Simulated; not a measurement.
# BiKO6Li6, r2SCAN: a self-consistent calculation at fixed positions

Program: an electronic-structure code (development build), plane waves with its own PAW datasets. The cell is a known structure type with other elements put in, at an estimated volume, with no exact symmetry. It was generated, and needn't be a real material.

## Input

Lengths are in Å, energies in eV and positions fractional. Keys for the starting density, mixing and convergence are left out.

```yaml
crystal:
  lattice:
    - [4.34284076, 2.51991846, 2.53161774]
    - [-4.37526683, 2.56857214, 2.5391224]
    - [0.02592256, -5.03702342, 2.48394109]
  atoms:
    - { symbol: Bi, position: [0.994262, 0.011376, 0.006085] }
    - { symbol: K, position: [0.501119, 0.474195, 0.486628] }
    - { symbol: O, position: [0.26245, 0.89198, 0.244449] }
    - { symbol: O, position: [0.266797, 0.283888, 0.914073] }
    - { symbol: O, position: [0.909415, 0.251387, 0.266771] }
    - { symbol: O, position: [0.755456, 0.125435, 0.720682] }
    - { symbol: O, position: [0.090487, 0.712939, 0.727578] }
    - { symbol: O, position: [0.708487, 0.738187, 0.078195] }
    - { symbol: Li, position: [0.653105, 0.321169, 0.972124] }
    - { symbol: Li, position: [0.002352, 0.659623, 0.344719] }
    - { symbol: Li, position: [0.348186, 0.010816, 0.660752] }
    - { symbol: Li, position: [0.361536, 0.658362, 0.97152] }
    - { symbol: Li, position: [0.012927, 0.367984, 0.658478] }
    - { symbol: Li, position: [0.68549, 0.011582, 0.380238] }
kpoints:
  mp_grid: { grid: [4, 4, 4], shift: [0.5, 0.0, 0.0] }
magnetization:
  spin_polarized: false
scf:
  occupations: { method: methfessel_paxton, width: 0.0105 }
  lower_state_search: "off"
hamiltonian:
  pseudopotentials: { kind: paw }
  xc: r2scan
basis:
  ecutwfc: 500
```

## Result

- Free energy: -18604.5056 eV per cell, -1328.8933 eV per atom (its zero depends on the PAW datasets)
- Energy extrapolated to zero smearing: -18604.5056 eV per cell
- Valence electrons: 78
- k-points at the start of the run: 32
- Spin: not polarised

Electrons near each atom are the smooth valence density's integral over a sphere (radii in Å: Bi 1.40, K 1.40, O 0.95, Li 1.40). The spheres may overlap, only waves up to 11 Å⁻¹ are summed, and the values aren't ionic charges.

| Atom | Electrons |
|---|---|
| Bi 1 | 13.04 |
| K 2 | 7.83 |
| O 3 | 5.66 |
| O 4 | 5.67 |
| O 5 | 5.75 |
| O 6 | 5.72 |
| O 7 | 5.66 |
| O 8 | 5.66 |
| Li 9 | 3.40 |
| Li 10 | 3.13 |
| Li 11 | 3.02 |
| Li 12 | 3.76 |
| Li 13 | 3.78 |
| Li 14 | 3.64 |

Long-wave Fourier components of the smooth valence density, as the integral over the cell of the density times exp(-iG·r), in electrons:

| h k l | d, Å | Re | Im |
|---|---|---|---|
| 0 1 0 | 5.378 | 9.58 | -2.68 |
| 1 0 0 | 5.344 | 11.3 | 0.44 |
| 0 0 1 | 5.315 | 11.3 | 0.38 |
| 0 1 -1 | 4.393 | 6.88 | 3.37 |
| 1 -1 0 | 4.359 | 6.61 | 2.56 |
| 1 0 -1 | 4.351 | 6.76 | -1.30 |
| 1 1 -1 | 3.406 | 13.0 | -1.44 |
| 1 1 0 | 3.399 | 15.0 | 1.04 |
| 1 -1 1 | 3.381 | 14.3 | 0.28 |
| 1 0 1 | 3.371 | 11.0 | -0.77 |
| 0 1 1 | 3.368 | 13.6 | -1.01 |
| 1 -1 -1 | 3.359 | 13.4 | 4.22 |
| 0 2 -1 | 2.698 | -13.4 | 0.39 |
| 0 2 0 | 2.689 | -3.28 | -0.98 |

This state isn't known to be the ground state.
